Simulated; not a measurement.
# HgI, HSE06 with spin-orbit coupling: a self-consistent calculation at fixed positions

Program: an electronic-structure code (development build), plane waves with its own PAW datasets. The cell is a known structure type with other elements put in, then strained and with its atoms displaced. It was generated, and needn't be a real material.

## Input

Lengths are in Å, energies in eV and positions fractional. Keys for the starting density, mixing and convergence are left out.

```yaml
crystal:
  lattice:
    - [0.015202, 3.355736, 3.337665]
    - [3.414888, -0.03231, 3.385177]
    - [3.366771, 3.35513, 0.015807]
  atoms:
    - { symbol: Hg, position: [0.006496, 0.011478, 0.996891] }
    - { symbol: I, position: [0.483754, 0.492504, 0.527316] }
kpoints:
  mp_grid: { grid: [3, 3, 3], shift: [0, 0, 0] }
magnetization:
  noncollinear: true
  spin_orbit: true
scf:
  occupations: { method: gaussian, width: 0.1787 }
hamiltonian:
  pseudopotentials: { kind: paw_fr }
  xc: hse06
basis:
  ecutwfc: 420
```

## Result

The hybrid ran on the mesh above. Its free energy and density were then corrected to a 5×5×5 mesh, by adding the change that a PBE run showed between the two meshes.

- Free energy: -21347.4537 eV per cell, -10673.7269 eV per atom (its zero depends on the PAW datasets)
- Valence electrons: 37
- k-points at the start of the run: 14
- Spin: spinor wavefunctions, with every site's spin moment under 0.01 μB

Electrons near each atom are the smooth valence density's integral over a sphere (radii in Å: Hg 1.40, I 1.40). The spheres may overlap, only waves up to 11 Å⁻¹ are summed, and the values aren't ionic charges.

| Atom | Electrons |
|---|---|
| Hg 1 | 18.39 |
| I 2 | 14.98 |

Long-wave Fourier components of the smooth valence density, as its integral over the cell times exp(-iG·r), in electrons:

| h k l | d, Å | Re | Im |
|---|---|---|---|
| 0 1 0 | 3.940 | 2.67 | -1.66 |
| 1 1 1 | 3.890 | 2.63 | -1.11 |
| 1 0 0 | 3.866 | 2.74 | -1.84 |
| 0 0 1 | 3.866 | 2.87 | 2.36 |
| 0 1 1 | 3.383 | 24.6 | -2.10 |
| 1 0 1 | 3.371 | 24.7 | -1.06 |
| 1 1 0 | 3.353 | 24.4 | 0.11 |
| 1 2 1 | 2.404 | 18.0 | -1.46 |
| 1 -1 0 | 2.400 | 18.1 | 0.76 |
| 0 1 -1 | 2.389 | 17.8 | 0.82 |
| 1 1 2 | 2.377 | 17.7 | -2.27 |
| 2 1 1 | 2.366 | 17.7 | -0.69 |
| 1 0 -1 | 2.359 | 17.4 | 1.54 |
| 0 2 1 | 2.055 | 1.43 | -0.51 |

This state isn't known to be the ground state.
